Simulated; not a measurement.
# OsCO5H4, PBE: a self-consistent calculation at fixed positions

Program: an electronic-structure code (development build), plane waves with its own PAW datasets. The system is an isolated atom, molecule or cluster in a periodic box.

## Input

Lengths are in Å, energies in eV and positions fractional. Keys for the starting density, mixing and convergence are left out.

```yaml
crystal:
  lattice:
    - [15.61283, 0.0, 0.0]
    - [0.0, 15.61283, 0.0]
    - [0.0, 0.0, 15.61283]
  atoms:
    - { symbol: Os, position: [0.5, 0.5, 0.5] }
    - { symbol: C, position: [0.631431405, 0.5, 0.5] }
    - { symbol: O, position: [0.705088776, 0.5, 0.5] }
    - { symbol: O, position: [0.431900602, 0.617951617, 0.5] }
    - { symbol: H, position: [0.418770375, 0.640693837, 0.556363901] }
    - { symbol: O, position: [0.431900602, 0.382048383, 0.5] }
    - { symbol: H, position: [0.418770375, 0.359306163, 0.556363901] }
    - { symbol: O, position: [0.5, 0.5, 0.636198795] }
    - { symbol: H, position: [0.5, 0.556363901, 0.662459249] }
    - { symbol: O, position: [0.5, 0.5, 0.363801205] }
    - { symbol: H, position: [0.5, 0.556363901, 0.337540751] }
kpoints:
  mp_grid: { grid: [1, 1, 1], shift: [0.0, 0.0, 0.0] }
magnetization:
  spin_polarized: false
scf:
  occupations: { method: fermi_dirac }
  lower_state_search: "off"
hamiltonian:
  pseudopotentials: { kind: paw }
  xc: pbe
basis:
  ecutwfc: 420
```

## Result

- Free energy: -14528.8784 eV per cell, -1320.8071 eV per atom (its zero depends on the PAW datasets)
- Energy extrapolated to zero smearing: -14528.7127 eV per cell
- Valence electrons: 54
- k-points at the start of the run: 1
- Spin: not polarised

Electrons near each atom are the smooth valence density's integral over a sphere (radii in Å: Os 1.40, C 1.06, O 0.95, H 0.66). The spheres may overlap, only waves up to 11 Å⁻¹ are summed, and the values aren't ionic charges.

| Atom | Electrons |
|---|---|
| Os 1 | 14.54 |
| C 2 | 4.81 |
| O 3 | 5.95 |
| O 4 | 5.70 |
| H 5 | 1.04 |
| O 6 | 5.69 |
| H 7 | 1.04 |
| O 8 | 5.71 |
| H 9 | 1.04 |
| O 10 | 5.70 |
| H 11 | 1.04 |

Long-wave Fourier components of the smooth valence density, as its integral over the cell times exp(-iG·r), in electrons:

| h k l | d, Å | Re | Im |
|---|---|---|---|
| 0 0 1 | 15.613 | -47.9 | 0.53 |
| 0 1 0 | 15.613 | -49.1 | 0.51 |
| 1 0 0 | 15.613 | -46.2 | 2.62 |
| 0 1 1 | 11.040 | 43.3 | -0.66 |
| 0 1 -1 | 11.040 | 43.3 | 0.06 |
| 1 0 1 | 11.040 | 40.5 | -3.07 |
| 1 0 -1 | 11.040 | 40.1 | -2.15 |
| 1 1 0 | 11.040 | 41.9 | -4.66 |
| 1 -1 0 | 11.040 | 41.8 | -3.67 |
| 1 1 1 | 9.014 | -36.3 | 4.73 |
| 1 1 -1 | 9.014 | -36.1 | 4.09 |
| 1 -1 1 | 9.014 | -36.3 | 4.14 |
| 1 -1 -1 | 9.014 | -36.1 | 3.51 |
| 0 0 2 | 7.806 | 34.2 | -0.92 |

This state isn't known to be the ground state.
